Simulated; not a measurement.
# HgO2Na2, r2SCAN: a self-consistent calculation at fixed positions

Program: an electronic-structure code (development build), plane waves with its own PAW datasets. The cell is a known structure type with other elements put in, then strained and with its atoms displaced. It was generated, and needn't be a real material.

## Input

Lengths are in Å, energies in eV and positions fractional. Keys for the starting density, mixing and convergence are left out.

```yaml
crystal:
  lattice:
    - [0.03758, 3.52157, 0.004434]
    - [3.497633, 0.03758, -0.048492]
    - [1.854039, 1.771673, -6.197148]
  atoms:
    - { symbol: Hg, position: [0.932244, 0.956719, 0.029341] }
    - { symbol: O, position: [0.102658, 0.171359, 0.673867] }
    - { symbol: O, position: [0.867181, 0.834052, 0.292248] }
    - { symbol: Na, position: [0.352788, 0.32546, 0.364438] }
    - { symbol: Na, position: [0.707033, 0.603921, 0.657982] }
kpoints:
  mp_grid: { grid: [5, 5, 3], shift: [0.0, 0.5, 0.0] }
magnetization:
  spin_polarized: false
scf:
  occupations: { method: fermi_dirac }
  lower_state_search: "off"
hamiltonian:
  pseudopotentials: { kind: paw }
  xc: r2scan
basis:
  ecutwfc: 500
```

## Result

- Free energy: -17940.1436 eV per cell, -3588.0287 eV per atom (its zero depends on the PAW datasets)
- Energy extrapolated to zero smearing: -17940.1436 eV per cell
- Valence electrons: 50
- k-points at the start of the run: 38
- Spin: not polarised

Electrons near each atom are the smooth valence density's integral over a sphere (radii in Å: Hg 1.40, O 0.95, Na 1.40). The spheres may overlap, only waves up to 11 Å⁻¹ are summed, and the values aren't ionic charges.

| Atom | Electrons |
|---|---|
| Hg 1 | 19.53 |
| O 2 | 5.63 |
| O 3 | 6.01 |
| Na 4 | 8.64 |
| Na 5 | 8.57 |

Long-wave Fourier components of the smooth valence density, as the integral over the cell of the density times exp(-iG·r), in electrons:

| h k l | d, Å | Re | Im |
|---|---|---|---|
| 0 0 1 | 6.173 | 3.18 | -2.81 |
| 0 1 1 | 3.389 | 16.7 | 1.33 |
| 1 0 0 | 3.389 | 13.6 | 7.46 |
| 1 0 1 | 3.383 | 10.6 | 5.63 |
| 0 1 0 | 3.339 | 9.05 | 1.54 |
| 0 0 2 | 3.087 | 1.57 | -5.56 |
| 0 1 2 | 2.702 | 15.0 | -1.69 |
| 1 0 -1 | 2.679 | 14.1 | 5.06 |
| 1 0 2 | 2.671 | 15.1 | -5.87 |
| 0 1 -1 | 2.628 | 13.9 | 9.49 |
| 1 1 1 | 2.508 | 28.6 | 6.11 |
| 1 -1 0 | 2.455 | 28.1 | -2.33 |
| 1 1 2 | 2.338 | -3.42 | 3.02 |
| 1 1 0 | 2.309 | 0.81 | 5.82 |

This state isn't known to be the ground state.
